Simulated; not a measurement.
# PbCl3Rb, r2SCAN: a self-consistent calculation at fixed positions

Program: an electronic-structure code (development build), plane waves with its own PAW datasets. The cell is a known structure type with other elements put in, then strained and with its atoms displaced. It was generated, and needn't be a real material.

## Input

Lengths are in Å, energies in eV and positions fractional. Keys for the starting density, mixing and convergence are left out.

```yaml
crystal:
  lattice:
    - [5.78894, -0.045172, -0.001918]
    - [-0.045172, 5.573519, 0.073864]
    - [-0.001918, 0.073864, 5.567762]
  atoms:
    - { symbol: Pb, position: [0.481478, 0.451565, 0.508443] }
    - { symbol: Cl, position: [0.9894, 0.480975, 0.495864] }
    - { symbol: Cl, position: [0.505397, 0.024526, 0.496098] }
    - { symbol: Cl, position: [0.491087, 0.502979, 0.993071] }
    - { symbol: Rb, position: [0.040442, 0.966988, 0.974043] }
kpoints:
  mp_grid: { grid: [3, 3, 3], shift: [0.5, 0.5, 0.5] }
magnetization:
  spin_polarized: false
scf:
  occupations: { method: fermi_dirac }
  lower_state_search: "off"
hamiltonian:
  pseudopotentials: { kind: paw }
  xc: r2scan
basis:
  ecutwfc: 500
```

## Result

- Free energy: -18457.4260 eV per cell, -3691.4852 eV per atom (its zero depends on the PAW datasets)
- Energy extrapolated to zero smearing: -18457.4260 eV per cell
- Valence electrons: 44
- k-points at the start of the run: 14
- Spin: not polarised

Electrons near each atom are the smooth valence density's integral over a sphere (radii in Å: Pb 1.40, Cl 1.28, Rb 1.40). The spheres may overlap, only waves up to 11 Å⁻¹ are summed, and the values aren't ionic charges.

| Atom | Electrons |
|---|---|
| Pb 1 | 11.94 |
| Cl 2 | 6.21 |
| Cl 3 | 6.29 |
| Cl 4 | 6.23 |
| Rb 5 | 7.42 |

Long-wave Fourier components of the smooth valence density, as the integral over the cell of the density times exp(-iG·r), in electrons:

| h k l | d, Å | Re | Im |
|---|---|---|---|
| 1 0 0 | 5.788 | -10.5 | -2.79 |
| 0 1 0 | 5.572 | -9.99 | -3.39 |
| 0 0 1 | 5.566 | -10.3 | 1.65 |
| 1 -1 0 | 4.046 | 9.42 | -4.18 |
| 1 0 -1 | 4.013 | 9.45 | -1.21 |
| 1 0 1 | 4.011 | 10.1 | -0.88 |
| 0 1 1 | 3.991 | 9.39 | 5.52 |
| 1 1 0 | 3.983 | 9.42 | 3.73 |
| 0 1 -1 | 3.887 | 9.41 | 5.01 |
| 1 -1 -1 | 3.304 | 7.72 | -1.47 |
| 1 1 1 | 3.268 | 8.76 | -1.84 |
| 1 -1 1 | 3.243 | 8.26 | 1.46 |
| 1 1 -1 | 3.211 | 8.79 | -4.77 |
| 2 0 0 | 2.894 | 20.5 | 0.34 |

This state isn't known to be the ground state.
